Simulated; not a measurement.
# Pd4I8, PBE: a self-consistent calculation at fixed positions

Program: an electronic-structure code (development build), plane waves with its own PAW datasets. The cell is a slab in vacuum. It was generated, and needn't be a real material.

## Input

Lengths are in Å, energies in eV and positions fractional. Keys for the starting density, mixing and convergence are left out.

```yaml
crystal:
  lattice:
    - [7.241175, 0.0, 0.0]
    - [0.016821, 4.180957, 0.0]
    - [0.0, 0.0, 26.439782]
  atoms:
    - { symbol: Pd, position: [0.073289, 0.862289, 0.039211] }
    - { symbol: Pd, position: [0.216732, 0.300156, 0.157861] }
    - { symbol: Pd, position: [0.366758, 0.944434, 0.290161] }
    - { symbol: Pd, position: [0.500303, 0.474609, 0.432408] }
    - { symbol: I, position: [0.36162, 0.786011, 0.099676] }
    - { symbol: I, position: [0.494622, 0.399083, 0.226951] }
    - { symbol: I, position: [0.659276, 0.013648, 0.365451] }
    - { symbol: I, position: [0.938507, 0.331266, 0.499068] }
    - { symbol: I, position: [0.861399, 0.319166, 0.108896] }
    - { symbol: I, position: [0.080982, 0.854323, 0.234725] }
    - { symbol: I, position: [0.131068, 0.446462, 0.356883] }
    - { symbol: I, position: [0.360757, 0.788166, 0.485792] }
kpoints:
  mp_grid: { grid: [3, 4, 1], shift: [0.0, 0.0, 0.0] }
magnetization:
  spin_polarized: false
scf:
  occupations: { method: fermi_dirac }
  lower_state_search: "off"
hamiltonian:
  pseudopotentials: { kind: paw }
  xc: pbe
basis:
  ecutwfc: 420
```

## Result

- Free energy: -87991.5655 eV per cell, -7332.6305 eV per atom (its zero depends on the PAW datasets)
- Energy extrapolated to zero smearing: -87991.2992 eV per cell
- Valence electrons: 208
- k-points at the start of the run: 7
- Spin: not polarised

Electrons near each atom are the smooth valence density's integral over a sphere (radii in Å: Pd 1.40, I 1.40). The spheres may overlap, only waves up to 11 Å⁻¹ are summed, and the values aren't ionic charges.

| Atom | Electrons |
|---|---|
| Pd 1 | 16.96 |
| Pd 2 | 17.08 |
| Pd 3 | 17.09 |
| Pd 4 | 17.38 |
| I 5 | 15.04 |
| I 6 | 15.04 |
| I 7 | 14.99 |
| I 8 | 14.92 |
| I 9 | 14.97 |
| I 10 | 15.03 |
| I 11 | 14.93 |
| I 12 | 15.28 |

Long-wave Fourier components of the smooth valence density, as the integral over the cell of the density times exp(-iG·r), in electrons:

| h k l | d, Å | Re | Im |
|---|---|---|---|
| 0 0 1 | 26.440 | -18.2 | -125 |
| 0 0 2 | 13.220 | 8.17 | -6.89 |
| 0 0 3 | 8.813 | -24.6 | -38.1 |
| 1 0 0 | 7.241 | -4.62 | -48.0 |
| 1 0 1 | 6.984 | -7.43 | 1.35 |
| 1 0 -1 | 6.984 | 61.7 | -20.9 |
| 0 0 4 | 6.610 | 6.07 | -4.92 |
| 1 0 2 | 6.351 | 0.75 | -13.2 |
| 1 0 -2 | 6.351 | 26.7 | 37.7 |
| 1 0 3 | 5.595 | 10.6 | 7.15 |
| 1 0 -3 | 5.595 | -3.68 | 8.59 |
| 0 0 5 | 5.288 | -26.6 | -17.1 |
| 1 0 4 | 4.882 | 2.06 | -35.9 |
| 1 0 -4 | 4.882 | 5.41 | 7.57 |

This state isn't known to be the ground state.
